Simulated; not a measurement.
# Ca2Ru2Tl2, PBE: a self-consistent calculation at fixed positions

Program: an electronic-structure code (development build), plane waves with its own PAW datasets. The cell is a known structure type with other elements put in, at an estimated volume. It was generated, and needn't be a real material.

## Input

Lengths are in Å, energies in eV and positions fractional. Keys for the starting density, mixing and convergence are left out.

```yaml
crystal:
  lattice:
    - [4.769347, 0.0, 0.0]
    - [-2.384674, 4.130378, 0.0]
    - [0.0, 0.0, 7.815377]
  atoms:
    - { symbol: Ca, position: [0.0, 0.0, 0.247] }
    - { symbol: Ca, position: [0.0, 0.0, 0.747] }
    - { symbol: Ru, position: [0.3333, 0.6667, 0.0518] }
    - { symbol: Ru, position: [0.6666, 0.3333, 0.5518] }
    - { symbol: Tl, position: [0.3333, 0.6667, 0.467] }
    - { symbol: Tl, position: [0.6666, 0.3333, 0.967] }
kpoints:
  mp_grid: { grid: [4, 4, 3], shift: [0.0, 0.0, 0.0] }
magnetization:
  spin_polarized: false
scf:
  occupations: { method: fermi_dirac }
  lower_state_search: "off"
hamiltonian:
  pseudopotentials: { kind: paw }
  xc: pbe
basis:
  ecutwfc: 420
```

## Result

- Free energy: -38277.7981 eV per cell, -6379.6330 eV per atom (its zero depends on the PAW datasets)
- Energy extrapolated to zero smearing: -38277.7065 eV per cell
- Valence electrons: 78
- k-points at the start of the run: 17
- Spin: not polarised

Electrons near each atom are the smooth valence density's integral over a sphere (radii in Å: Ca 1.40, Ru 1.40, Tl 1.40). The spheres may overlap, only waves up to 11 Å⁻¹ are summed, and the values aren't ionic charges.

| Atom | Electrons |
|---|---|
| Ca 1 | 8.42 |
| Ca 2 | 8.42 |
| Ru 3 | 14.89 |
| Ru 4 | 14.89 |
| Tl 5 | 11.38 |
| Tl 6 | 11.38 |

Long-wave Fourier components of the smooth valence density, as its integral over the cell times exp(-iG·r), in electrons:

| h k l | d, Å | Re | Im |
|---|---|---|---|
| 0 1 0 | 4.130 | -7.29 | 0.00 |
| 1 -1 0 | 4.130 | -7.31 | -0.01 |
| 1 0 0 | 4.130 | -7.31 | -0.01 |
| 0 0 2 | 3.908 | 21.3 | -7.81 |
| 0 1 1 | 3.652 | 9.23 | 4.47 |
| 0 1 -1 | 3.652 | -9.23 | 4.47 |
| 1 -1 1 | 3.652 | 9.23 | 4.47 |
| 1 -1 -1 | 3.652 | -9.23 | 4.47 |
| 1 0 1 | 3.652 | -9.23 | -4.47 |
| 1 0 -1 | 3.652 | 9.23 | -4.47 |
| 0 1 2 | 2.839 | -23.8 | 2.55 |
| 0 1 -2 | 2.839 | -23.8 | -2.55 |
| 1 0 2 | 2.839 | -23.8 | 2.55 |
| 1 0 -2 | 2.839 | -23.8 | -2.56 |

This state isn't known to be the ground state.
